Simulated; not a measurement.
# BaO6Cr, r2SCAN: a self-consistent calculation at fixed positions

Program: an electronic-structure code (development build), plane waves with its own PAW datasets. The cell is a known structure type with other elements put in, then strained and with its atoms displaced. It was generated, and needn't be a real material.

## Input

Lengths are in Å, energies in eV and positions fractional. Keys for the starting density, mixing and convergence are left out.

```yaml
crystal:
  lattice:
    - [3.417438, 1.95045, 2.218317]
    - [-3.420133, 1.958969, 2.214893]
    - [0.006029, -3.972712, 2.272885]
  atoms:
    - { symbol: Ba, position: [0.487333, 0.491667, 0.501798], spin: 0.0 }
    - { symbol: O, position: [0.258809, 0.886951, 0.255767], spin: 0.0 }
    - { symbol: O, position: [0.27262, 0.242275, 0.886241], spin: 0.0 }
    - { symbol: O, position: [0.895762, 0.25924, 0.26304], spin: 0.0 }
    - { symbol: O, position: [0.732734, 0.108909, 0.759234], spin: 0.0 }
    - { symbol: O, position: [0.085889, 0.76217, 0.75843], spin: 0.0 }
    - { symbol: O, position: [0.775352, 0.752477, 0.107921], spin: 0.0 }
    - { symbol: Cr, position: [0.001037, 0.020288, 0.995683], spin: 3.0 }
kpoints:
  mp_grid: { grid: [4, 4, 4], shift: [0.0, 0.0, 0.5] }
magnetization:
  spin_polarized: true
  magnetic_field: 62.25
scf:
  occupations: { method: fermi_dirac }
hamiltonian:
  pseudopotentials: { kind: paw }
  xc: r2scan
basis:
  ecutwfc: 500
```

## Result

- Free energy: -12749.2960 eV per cell, -1593.6620 eV per atom (its zero depends on the PAW datasets)
- Energy extrapolated to zero smearing: -12749.2511 eV per cell
- Valence electrons: 60
- k-points at the start of the run: 32
- Spin: collinear
- Total spin moment of the cell: about 4.0 μB

Electrons near each atom are the smooth valence density's integral over a sphere (radii in Å: Ba 1.40, O 0.95, Cr 1.40). The spheres may overlap, only waves up to 11 Å⁻¹ are summed, and the values aren't ionic charges. The spin moments are the program's own, from other spheres that don't overlap.

| Atom | Electrons | Spin moment, μB |
|---|---|---|
| Ba 1 | 7.49 | 0.01 |
| O 2 | 5.52 | 0.87 |
| O 3 | 5.70 | 0.41 |
| O 4 | 5.63 | 0.55 |
| O 5 | 5.65 | 0.53 |
| O 6 | 5.68 | 0.61 |
| O 7 | 5.62 | 0.73 |
| Cr 8 | 18.68 | -0.33 |

Long-wave Fourier components of the smooth valence density, as its integral over the cell times exp(-iG·r), in electrons:

| h k l | d, Å | Re | Im |
|---|---|---|---|
| 0 0 1 | 4.483 | 13.2 | 0.54 |
| 0 1 0 | 4.419 | 13.6 | -1.71 |
| 1 0 0 | 4.418 | 13.1 | -0.08 |
| 0 1 -1 | 3.425 | 11.7 | -1.68 |
| 1 -1 0 | 3.419 | 11.6 | -0.94 |
| 1 0 -1 | 3.417 | 12.2 | 1.06 |
| 1 0 1 | 2.931 | 14.0 | -0.22 |
| 0 1 1 | 2.928 | 15.1 | 0.41 |
| 1 1 0 | 2.895 | 13.4 | 0.51 |
| 1 -1 1 | 2.722 | 13.1 | 0.88 |
| 1 -1 -1 | 2.715 | 10.9 | -1.38 |
| 1 1 -1 | 2.692 | 12.6 | 0.23 |
| 0 0 2 | 2.241 | -3.54 | 2.01 |
| 1 1 1 | 2.235 | -10.7 | 0.09 |

This state isn't known to be the ground state.
